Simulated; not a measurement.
# Y3Ga4, HSE06: a self-consistent calculation at fixed positions

Program: an electronic-structure code (development build), plane waves with its own PAW datasets. The cell is a known structure type with other elements put in, then strained and with its atoms displaced. It was generated, and needn't be a real material.

## Input

Lengths are in Å, energies in eV and positions fractional. Keys for the starting density, mixing and convergence are left out.

```yaml
crystal:
  lattice:
    - [-3.656279, 3.398309, 2.79201]
    - [3.607375, -3.577677, 2.951688]
    - [3.534494, 3.455892, -3.011543]
  atoms:
    - { symbol: "Y", position: [0.006164, 0.999203, 0.990744] }
    - { symbol: Ga, position: [0.311387, 0.324454, 0.622364] }
    - { symbol: Ga, position: [0.311315, 0.67613, 0.020774] }
    - { symbol: Ga, position: [0.736051, 0.725677, 0.411604] }
    - { symbol: Ga, position: [0.702001, 0.3089, 0.990617] }
    - { symbol: "Y", position: [0.754408, 0.261318, 0.495473] }
    - { symbol: "Y", position: [0.268706, 0.747738, 0.501488] }
kpoints:
  mp_grid: { grid: [3, 2, 2], shift: [0, 0, 0] }
magnetization:
  spin_polarized: false
scf:
  occupations: { method: fermi_dirac }
hamiltonian:
  pseudopotentials: { kind: paw }
  xc: hse06
basis:
  ecutwfc: 420
```

## Result

The hybrid ran on the mesh above. Its free energy and density were then corrected to a 4×4×4 mesh, by adding the change that a PBE run showed between the two meshes.

- Free energy: -26690.1699 eV per cell, -3812.8814 eV per atom (its zero depends on the PAW datasets)
- Valence electrons: 85
- k-points at the start of the run: 8
- Spin: not polarised

Electrons near each atom are the smooth valence density's integral over a sphere (radii in Å: Y 1.40, Ga 1.40). The spheres may overlap, only waves up to 11 Å⁻¹ are summed, and the values aren't ionic charges.

| Atom | Electrons |
|---|---|
| Y 1 | 8.81 |
| Ga 2 | 12.16 |
| Ga 3 | 12.19 |
| Ga 4 | 12.18 |
| Ga 5 | 12.15 |
| Y 6 | 9.10 |
| Y 7 | 9.14 |

Long-wave Fourier components of the smooth valence density, as its integral over the cell times exp(-iG·r), in electrons:

| h k l | d, Å | Re | Im |
|---|---|---|---|
| 1 -1 0 | 5.029 | -1.97 | 2.02 |
| 0 0 1 | 4.853 | -3.42 | 1.41 |
| 0 1 -1 | 4.539 | -9.63 | -0.98 |
| 1 0 -1 | 4.511 | -6.39 | -0.35 |
| 0 1 0 | 4.430 | -8.43 | 0.70 |
| 1 0 0 | 4.263 | -5.46 | 0.82 |
| 1 -1 -1 | 3.569 | -11.6 | -2.21 |
| 1 -1 1 | 3.420 | -10.9 | 2.87 |
| 1 1 -1 | 2.867 | 30.1 | -2.16 |
| 1 -2 0 | 2.818 | 15.5 | -3.52 |
| 1 -2 1 | 2.806 | 15.1 | -3.11 |
| 1 0 -2 | 2.793 | 17.3 | 0.17 |
| 2 -1 -1 | 2.786 | 10.0 | -1.60 |
| 0 1 -2 | 2.763 | 8.70 | -0.81 |

This state isn't known to be the ground state.
